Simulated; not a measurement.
# CrO2H, a composed functional: a self-consistent calculation at fixed positions

Program: an electronic-structure code (development build), plane waves with its own PAW datasets. The cell matches entry 9012133 of the Crystallography Open Database, at 0.984 times its volume per atom.

## Input

Lengths are in Å, energies in eV and positions fractional. Keys for the starting density, mixing and convergence are left out.

```yaml
crystal:
  lattice:
    - [1.48470035, 0.85719684, 4.46984832]
    - [-1.48470035, 0.85719684, 4.46984832]
    - [0.0, -1.71438374, 4.46984832]
  atoms:
    - { symbol: Cr, position: [0.0, 0.0, 0.0], spin: 3.0 }
    - { symbol: O, position: [0.6, 0.6, 0.6], spin: 0.0 }
    - { symbol: O, position: [0.4091, 0.4091, 0.4091], spin: 0.0 }
    - { symbol: H, position: [0.4868, 0.4868, 0.4868], spin: 0.0 }
kpoints:
  mp_grid: { grid: [4, 4, 4], shift: [0, 0, 0] }
magnetization:
  spin_polarized: true
scf:
  occupations: { method: fermi_dirac }
hamiltonian:
  pseudopotentials: { kind: paw }
  xc:
    exchange: hjs_pbesol
    correlation: pbesol
    exx: { coeff: 0.266, omega: 0.228 }
basis:
  ecutwfc: 420
```

## Result

The hybrid ran on the mesh above. Its free energy and density were then corrected to a 7×7×7 mesh, by adding the change that a PBEsol run showed between the two meshes.

- Free energy: -4500.7078 eV per cell, -1125.1769 eV per atom (its zero depends on the PAW datasets)
- Valence electrons: 27
- k-points at the start of the run: 13
- Spin: collinear
- Total spin moment of the cell: about 3.0 μB

Electrons near each atom are the smooth valence density's integral over a sphere (radii in Å: Cr 1.40, O 0.95, H 0.66). The spheres may overlap, only waves up to 11 Å⁻¹ are summed, and the values aren't ionic charges. The spin moments are the program's own, from other spheres that don't overlap.

| Atom | Electrons | Spin moment, μB |
|---|---|---|
| Cr 1 | 14.31 | 2.43 |
| O 2 | 5.83 | 0.00 |
| O 3 | 5.94 | 0.00 |
| H 4 | 0.90 | 0.01 |

Long-wave Fourier components of the smooth valence density, as the integral over the cell of the density times exp(-iG·r), in electrons:

| h k l | d, Å | Re | Im |
|---|---|---|---|
| 1 1 1 | 4.470 | 13.0 | -0.35 |
| 0 0 1 | 2.526 | 1.24 | 0.17 |
| 0 1 0 | 2.526 | 1.24 | 0.17 |
| 1 0 0 | 2.526 | 1.24 | 0.17 |
| 1 1 0 | 2.401 | 11.0 | -0.11 |
| 0 1 1 | 2.401 | 11.0 | -0.11 |
| 1 0 1 | 2.401 | 11.0 | -0.11 |
| 2 2 2 | 2.235 | 1.48 | 1.23 |
| 1 2 1 | 2.040 | 2.49 | 0.67 |
| 2 1 1 | 2.040 | 2.49 | 0.67 |
| 1 1 2 | 2.040 | 2.49 | 0.67 |
| 2 2 1 | 1.856 | 11.2 | -0.92 |
| 1 2 2 | 1.856 | 11.2 | -0.92 |
| 2 1 2 | 1.856 | 11.2 | -0.92 |

This state isn't known to be the ground state. The atoms' spin moments are those before the correction to the finer mesh. A hybrid can settle in a wrong state on a partly filled d or f shell, so these values are doubtful.
